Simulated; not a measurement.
# Ba3Zn3O6, r2SCAN: a self-consistent calculation at fixed positions

Program: an electronic-structure code (development build), plane waves with its own PAW datasets. The cell is strained, with displaced atoms. It was generated, and needn't be a real material.

## Input

Lengths are in Å, energies in eV and positions fractional. Keys for the starting density, mixing and convergence are left out.

```yaml
crystal:
  lattice:
    - [3.009131, 5.187012, 0.010883]
    - [-2.989414, 5.175629, -0.019139]
    - [0.033973, -0.005394, 6.802512]
  atoms:
    - { symbol: Ba, position: [0.631352, 0.354448, 0.835586] }
    - { symbol: Ba, position: [0.992165, 0.640186, 0.15032] }
    - { symbol: Ba, position: [0.351483, 0.011981, 0.521949] }
    - { symbol: Zn, position: [0.469399, 0.524083, 0.313091] }
    - { symbol: Zn, position: [0.022, 0.49149, 0.66362] }
    - { symbol: Zn, position: [0.478614, 0.006383, 0.000955] }
    - { symbol: O, position: [0.435361, 0.752721, 0.141923] }
    - { symbol: O, position: [0.818696, 0.418011, 0.473732] }
    - { symbol: O, position: [0.782816, 0.845517, 0.821433] }
    - { symbol: O, position: [0.19854, 0.22116, 0.851728] }
    - { symbol: O, position: [0.238306, 0.581047, 0.517781] }
    - { symbol: O, position: [0.587401, 0.183817, 0.184221] }
kpoints:
  mp_grid: { grid: [4, 4, 3], shift: [0.5, 0.0, 0.0] }
magnetization:
  spin_polarized: false
scf:
  occupations: { method: fermi_dirac, width: 0.0511 }
  lower_state_search: "off"
hamiltonian:
  pseudopotentials: { kind: paw }
  xc: r2scan
basis:
  ecutwfc: 500
```

## Result

- Free energy: -31290.3018 eV per cell, -2607.5251 eV per atom (its zero depends on the PAW datasets)
- Energy extrapolated to zero smearing: -31290.3018 eV per cell
- Valence electrons: 102
- k-points at the start of the run: 24
- Spin: not polarised

Electrons near each atom are the smooth valence density's integral over a sphere (radii in Å: Ba 1.40, Zn 1.40, O 0.95). The spheres may overlap, only waves up to 11 Å⁻¹ are summed, and the values aren't ionic charges.

| Atom | Electrons |
|---|---|
| Ba 1 | 7.38 |
| Ba 2 | 7.38 |
| Ba 3 | 7.40 |
| Zn 4 | 12.48 |
| Zn 5 | 12.00 |
| Zn 6 | 12.31 |
| O 7 | 5.77 |
| O 8 | 5.62 |
| O 9 | 5.65 |
| O 10 | 5.75 |
| O 11 | 5.71 |
| O 12 | 5.67 |

Long-wave Fourier components of the smooth valence density, as the integral over the cell of the density times exp(-iG·r), in electrons:

| h k l | d, Å | Re | Im |
|---|---|---|---|
| 0 0 1 | 6.802 | 2.31 | 0.37 |
| 1 0 0 | 5.200 | -16.2 | -4.42 |
| 0 1 0 | 5.183 | -15.1 | -0.51 |
| 1 1 0 | 5.181 | -15.5 | 2.05 |
| 1 0 1 | 4.147 | -14.0 | 25.3 |
| 0 1 -1 | 4.141 | 13.4 | -2.71 |
| 1 1 -1 | 4.125 | -11.0 | 24.0 |
| 1 1 1 | 4.119 | -8.58 | -14.4 |
| 1 0 -1 | 4.115 | -11.0 | -13.0 |
| 0 1 1 | 4.104 | 29.4 | 3.04 |
| 0 0 2 | 3.401 | -0.14 | -2.48 |
| 1 -1 0 | 2.999 | -16.2 | -0.87 |
| 2 1 0 | 2.998 | -18.7 | 7.03 |
| 1 2 0 | 2.988 | -18.1 | -1.58 |

This state isn't known to be the ground state.
